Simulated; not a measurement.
# O12Ge4Cu4, PBE +U: a self-consistent calculation at fixed positions

Program: an electronic-structure code (development build), plane waves with its own PAW datasets. The cell matches entry 1539510 of the Crystallography Open Database, at 1.029 times its volume per atom.

## Input

Lengths are in Å, energies in eV and positions fractional. Keys for the starting density, mixing and convergence are left out.

```yaml
crystal:
  lattice:
    - [4.85568098, 0.0, 0.0]
    - [0.0, 8.5504403, 0.0]
    - [0.0, 0.0, 5.93786185]
  atoms:
    - { symbol: O, position: [0.87, 0.25, 0.0] }
    - { symbol: O, position: [0.87, 0.25, 0.5] }
    - { symbol: O, position: [0.13, 0.75, 0.0] }
    - { symbol: O, position: [0.13, 0.75, 0.5] }
    - { symbol: O, position: [0.2813, 0.0838, 0.25] }
    - { symbol: O, position: [0.2813, 0.0838, 0.75] }
    - { symbol: O, position: [0.7187, 0.9162, 0.25] }
    - { symbol: O, position: [0.7187, 0.9162, 0.75] }
    - { symbol: O, position: [0.2813, 0.4162, 0.25] }
    - { symbol: O, position: [0.2813, 0.4162, 0.75] }
    - { symbol: O, position: [0.7187, 0.5838, 0.25] }
    - { symbol: O, position: [0.7187, 0.5838, 0.75] }
    - { symbol: Ge, position: [0.0743, 0.25, 0.25] }
    - { symbol: Ge, position: [0.0743, 0.25, 0.75] }
    - { symbol: Ge, position: [0.9257, 0.75, 0.25] }
    - { symbol: Ge, position: [0.9257, 0.75, 0.75] }
    - { symbol: Cu, position: [0.5, 0.0, 0.0] }
    - { symbol: Cu, position: [0.5, 0.0, 0.5] }
    - { symbol: Cu, position: [0.5, 0.5, 0.0] }
    - { symbol: Cu, position: [0.5, 0.5, 0.5] }
kpoints:
  mp_grid: { grid: [4, 2, 3], shift: [0.5, 0.5, 0.5] }
magnetization:
  spin_polarized: true
scf:
  occupations: { method: cold, width: 0.0792 }
hamiltonian:
  pseudopotentials: { kind: paw }
  xc: pbe
  hubbard:
    projectors: all-electron-ortho-atomic
    sites: [{ species: Cu, l: d, u_eff: 3.94 }]
basis:
  ecutwfc: 420
```

## Result

- Free energy: -50480.6894 eV per cell, -2524.0345 eV per atom (its zero depends on the PAW datasets)
- Energy extrapolated to zero smearing: -50480.6894 eV per cell
- Valence electrons: 204
- k-points at the start of the run: 12 (the crystal's symmetry wasn't imposed)
- Spin: collinear

Electrons near each atom are the smooth valence density's integral over a sphere (radii in Å: O 0.95, Ge 1.40, Cu 1.40). The spheres may overlap, only waves up to 11 Å⁻¹ are summed, and the values aren't ionic charges. The spin moments are the program's own, from other spheres that don't overlap.

| Atom | Electrons | Spin moment, μB |
|---|---|---|
| O 1 | 5.77 | 0.00 |
| O 2 | 5.77 | 0.00 |
| O 3 | 5.77 | 0.00 |
| O 4 | 5.77 | 0.00 |
| O 5 | 5.76 | 0.00 |
| O 6 | 5.76 | 0.00 |
| O 7 | 5.76 | 0.00 |
| O 8 | 5.76 | 0.00 |
| O 9 | 5.76 | 0.00 |
| O 10 | 5.76 | 0.00 |
| O 11 | 5.76 | 0.00 |
| O 12 | 5.76 | 0.00 |
| Ge 13 | 14.90 | 0.00 |
| Ge 14 | 14.90 | 0.00 |
| Ge 15 | 14.90 | 0.00 |
| Ge 16 | 14.90 | 0.00 |
| Cu 17 | 18.86 | 0.66 |
| Cu 18 | 18.86 | -0.66 |
| Cu 19 | 18.86 | -0.66 |
| Cu 20 | 18.86 | 0.66 |

Long-wave Fourier components of the smooth valence density, as its integral over the cell times exp(-iG·r), in electrons:

| h k l | d, Å | Re | Im |
|---|---|---|---|
| 1 0 0 | 4.856 | -19.4 | 0.00 |
| 0 2 0 | 4.275 | 20.8 | 0.00 |
| 1 1 0 | 4.222 | -25.3 | 0.00 |
| 1 -1 0 | 4.222 | 25.3 | 0.00 |
| 1 2 0 | 3.209 | -110 | 0.00 |
| 1 -2 0 | 3.209 | -110 | 0.00 |
| 0 0 2 | 2.969 | 2.00 | 0.00 |
| 1 0 2 | 2.533 | -66.8 | 0.00 |
| 1 0 -2 | 2.533 | -66.8 | 0.00 |
| 1 3 0 | 2.458 | -25.9 | 0.00 |
| 1 -3 0 | 2.458 | 25.9 | 0.00 |
| 0 2 2 | 2.439 | 55.4 | 0.00 |
| 0 2 -2 | 2.439 | 55.4 | 0.00 |
| 1 1 2 | 2.429 | 41.6 | 0.00 |

This state isn't known to be the ground state.
